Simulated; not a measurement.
# As2S7MnCs, a composed functional: a self-consistent calculation at fixed positions

Program: an electronic-structure code (development build), plane waves with its own PAW datasets. The cell is a known structure type with other elements put in, at an estimated volume. It was generated, and needn't be a real material.

## Input

Lengths are in Å, energies in eV and positions fractional. Keys for the starting density, mixing and convergence are left out.

```yaml
crystal:
  lattice:
    - [4.3827217, 4.84978368, 0.0]
    - [4.3827217, -4.84978368, 0.0]
    - [0.97450185, 0.0, -6.78775063]
  atoms:
    - { symbol: As, position: [0.9455, 0.6605, 0.5806] }
    - { symbol: As, position: [0.3395, 0.0545, 0.4194] }
    - { symbol: S, position: [0.6826, 0.6338, 0.7743] }
    - { symbol: S, position: [0.3662, 0.3174, 0.2257] }
    - { symbol: S, position: [0.8561, 0.5295, 0.3352] }
    - { symbol: S, position: [0.4705, 0.1439, 0.6648] }
    - { symbol: S, position: [0.1842, 0.5564, 0.7199] }
    - { symbol: S, position: [0.4436, 0.8158, 0.2801] }
    - { symbol: S, position: [0.0068, 0.9932, 0.5] }
    - { symbol: Mn, position: [0.4975, 0.5025, 0.5] }
    - { symbol: Cs, position: [0.89532, 0.10468, 0.0] }
kpoints:
  mp_grid: { grid: [3, 3, 3], shift: [0.0, 0.0, 0.0] }
magnetization:
  spin_polarized: false
scf:
  occupations: { method: gaussian, width: 0.0746 }
  lower_state_search: "off"
hamiltonian:
  pseudopotentials: { kind: paw }
  xc:
    exchange: { pbe: { weight: 1.0, kappa: 0.624, mu: 0.2255 } }
    correlation: lyp
basis:
  ecutwfc: 420
```

## Result

- Free energy: -25595.0270 eV per cell, -2326.8206 eV per atom (its zero depends on the PAW datasets)
- Energy extrapolated to zero smearing: -25595.0041 eV per cell
- Valence electrons: 96
- k-points at the start of the run: 10
- Spin: not polarised

Electrons near each atom are the smooth valence density's integral over a sphere (radii in Å: As 1.40, S 1.32, Mn 1.40, Cs 1.40). The spheres may overlap, only waves up to 11 Å⁻¹ are summed, and the values aren't ionic charges.

| Atom | Electrons |
|---|---|
| As 1 | 15.11 |
| As 2 | 15.11 |
| S 3 | 5.45 |
| S 4 | 5.45 |
| S 5 | 5.44 |
| S 6 | 5.44 |
| S 7 | 5.48 |
| S 8 | 5.48 |
| S 9 | 5.52 |
| Mn 10 | 14.32 |
| Cs 11 | 6.67 |

Long-wave Fourier components of the smooth valence density, as its integral over the cell times exp(-iG·r), in electrons:

| h k l | d, Å | Re | Im |
|---|---|---|---|
| 0 0 1 | 6.788 | -41.1 | 0.00 |
| 0 1 0 | 6.467 | -7.71 | 5.59 |
| 1 0 0 | 6.467 | -7.71 | -5.59 |
| 0 1 1 | 4.951 | 0.80 | -19.0 |
| 1 0 1 | 4.951 | 0.80 | 19.0 |
| 1 -1 0 | 4.850 | 11.2 | -22.8 |
| 0 1 -1 | 4.452 | 16.5 | 0.73 |
| 1 0 -1 | 4.452 | 16.5 | -0.73 |
| 1 1 0 | 4.338 | -7.38 | 0.00 |
| 1 -1 1 | 3.946 | -6.27 | 25.9 |
| 1 -1 -1 | 3.946 | -6.27 | 25.9 |
| 1 1 1 | 3.917 | -4.35 | 0.00 |
| 1 1 -1 | 3.440 | 16.7 | 0.00 |
| 0 0 2 | 3.394 | 14.2 | 0.00 |

This state isn't known to be the ground state.
